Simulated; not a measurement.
# RhO3La, PBE +U: a self-consistent calculation at fixed positions

Program: an electronic-structure code (development build), plane waves with its own PAW datasets. The cell is a known structure type with other elements put in, at an estimated volume. It was generated, and needn't be a real material.

## Input

Lengths are in Å, energies in eV and positions fractional. Keys for the starting density, mixing and convergence are left out.

```yaml
crystal:
  lattice:
    - [3.96129983, 0.0, 0.0]
    - [0.0, 3.96129983, 0.0]
    - [0.0, 0.0, 3.96129983]
  atoms:
    - { symbol: Rh, position: [0.0, 0.0, 0.0], spin: 1.0 }
    - { symbol: O, position: [0.5, 0.0, 0.0] }
    - { symbol: O, position: [0.0, 0.5, 0.0] }
    - { symbol: O, position: [0.0, 0.0, 0.5] }
    - { symbol: La, position: [0.5, 0.5, 0.5] }
kpoints:
  mp_grid: { grid: [5, 5, 5], shift: [0.5, 0.5, 0.5] }
magnetization:
  spin_polarized: true
scf:
  occupations: { method: gaussian, width: 0.0497 }
hamiltonian:
  pseudopotentials: { kind: paw }
  xc: pbe
  hubbard:
    sites: [{ species: Rh, l: d, u_eff: 2.4 }]
    projectors: all-electron-ortho-atomic
basis:
  ecutwfc: 420
```

## Result

- Free energy: -14355.8817 eV per cell, -2871.1763 eV per atom (its zero depends on the PAW datasets)
- Energy extrapolated to zero smearing: -14355.8817 eV per cell
- Valence electrons: 46
- k-points at the start of the run: 10
- Spin: collinear, with every site's spin moment under 0.01 μB

Electrons near each atom are the smooth valence density's integral over a sphere (radii in Å: Rh 1.40, O 0.95, La 1.40). The spheres may overlap, only waves up to 11 Å⁻¹ are summed, and the values aren't ionic charges.

| Atom | Electrons |
|---|---|
| Rh 1 | 17.04 |
| O 2 | 5.72 |
| O 3 | 5.72 |
| O 4 | 5.72 |
| La 5 | 8.06 |

Eigenvalues of the Hubbard occupation matrices (spin up; spin down):

- Rh 1 4d: 0.39 0.39 0.98 0.98 0.98; 0.39 0.39 0.98 0.98 0.98

Long-wave Fourier components of the smooth valence density, as the integral over the cell of the density times exp(-iG·r), in electrons:

| h k l | d, Å | Re | Im |
|---|---|---|---|
| 0 0 1 | 3.961 | 12.0 | 0.00 |
| 0 1 0 | 3.961 | 12.0 | 0.00 |
| 1 0 0 | 3.961 | 12.0 | 0.00 |
| 0 1 1 | 2.801 | 9.19 | 0.00 |
| 0 1 -1 | 2.801 | 9.19 | 0.00 |
| 1 0 1 | 2.801 | 9.19 | 0.00 |
| 1 0 -1 | 2.801 | 9.19 | 0.00 |
| 1 1 0 | 2.801 | 9.19 | 0.00 |
| 1 -1 0 | 2.801 | 9.19 | 0.00 |
| 1 1 1 | 2.287 | -4.84 | 0.00 |
| 1 1 -1 | 2.287 | -4.84 | 0.00 |
| 1 -1 1 | 2.287 | -4.84 | 0.00 |
| 1 -1 -1 | 2.287 | -4.84 | 0.00 |
| 0 0 2 | 1.981 | 16.8 | 0.00 |

This state isn't known to be the ground state.
